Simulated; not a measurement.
# FeF6Rb2K, r2SCAN: a self-consistent calculation at fixed positions

Program: an electronic-structure code (development build), plane waves with its own PAW datasets. The cell is a slab in vacuum. It was generated, and needn't be a real material.

## Input

Lengths are in Å, energies in eV and positions fractional. Keys for the starting density, mixing and convergence are left out.

```yaml
crystal:
  lattice:
    - [6.381983, 0.0, 0.0]
    - [3.187948, 5.490434, 0.0]
    - [0.0, 0.0, 14.574498]
  atoms:
    - { symbol: Fe, position: [0.247946, 0.168159, 0.228264] }
    - { symbol: F, position: [0.387905, 0.28604, 0.133572] }
    - { symbol: F, position: [0.061959, 0.496603, 0.298313] }
    - { symbol: F, position: [0.080817, 0.05024, 0.299231] }
    - { symbol: F, position: [0.35784, 0.924841, 0.14187] }
    - { symbol: F, position: [0.508934, 0.016575, 0.303857] }
    - { symbol: F, position: [0.91484, 0.348204, 0.144259] }
    - { symbol: Rb, position: [0.547555, 0.510423, 0.31815] }
    - { symbol: Rb, position: [0.892891, 0.83353, 0.135803] }
    - { symbol: K, position: [0.524749, 0.528223, 0.037803] }
kpoints:
  mp_grid: { grid: [3, 4, 1], shift: [0.5, 0.0, 0.0] }
magnetization:
  spin_polarized: true
scf:
  occupations: { method: gaussian, width: 0.0969 }
hamiltonian:
  pseudopotentials: { kind: paw }
  xc: r2scan
basis:
  ecutwfc: 500
```

## Result

- Free energy: -17451.8153 eV per cell, -1745.1815 eV per atom (its zero depends on the PAW datasets)
- Energy extrapolated to zero smearing: -17451.8153 eV per cell
- Valence electrons: 85
- k-points at the start of the run: 7
- Spin: collinear
- Total spin moment of the cell: about 5.0 μB

Electrons near each atom are the smooth valence density's integral over a sphere (radii in Å: Fe 1.40, F 0.96, Rb 1.40, K 1.40). The spheres may overlap, only waves up to 11 Å⁻¹ are summed, and the values aren't ionic charges. The spin moments are the program's own, from other spheres that don't overlap.

| Atom | Electrons | Spin moment, μB |
|---|---|---|
| Fe 1 | 16.06 | 3.88 |
| F 2 | 6.73 | 0.07 |
| F 3 | 6.69 | 0.10 |
| F 4 | 6.72 | 0.14 |
| F 5 | 6.76 | 0.11 |
| F 6 | 6.74 | 0.16 |
| F 7 | 6.70 | 0.04 |
| Rb 8 | 7.43 | 0.00 |
| Rb 9 | 7.43 | 0.00 |
| K 10 | 7.82 | 0.00 |

Long-wave Fourier components of the smooth valence density, as its integral over the cell times exp(-iG·r), in electrons:

| h k l | d, Å | Re | Im |
|---|---|---|---|
| 0 0 1 | 14.575 | 19.2 | -68.2 |
| 0 0 2 | 7.287 | -33.7 | -17.5 |
| 1 0 0 | 5.519 | -6.05 | -18.1 |
| 1 1 0 | 5.516 | -13.3 | -13.8 |
| 0 1 0 | 5.490 | 3.29 | -16.4 |
| 1 0 1 | 5.161 | -22.7 | -0.79 |
| 1 0 -1 | 5.161 | 13.3 | -1.88 |
| 1 1 1 | 5.159 | -10.7 | 14.9 |
| 1 1 -1 | 5.159 | 12.9 | -18.6 |
| 0 1 1 | 5.138 | -19.0 | -9.67 |
| 0 1 -1 | 5.138 | 13.5 | 5.95 |
| 0 0 3 | 4.858 | -0.48 | 7.69 |
| 1 0 2 | 4.400 | -10.7 | 16.7 |
| 1 0 -2 | 4.400 | -3.75 | 16.5 |

This state isn't known to be the ground state.
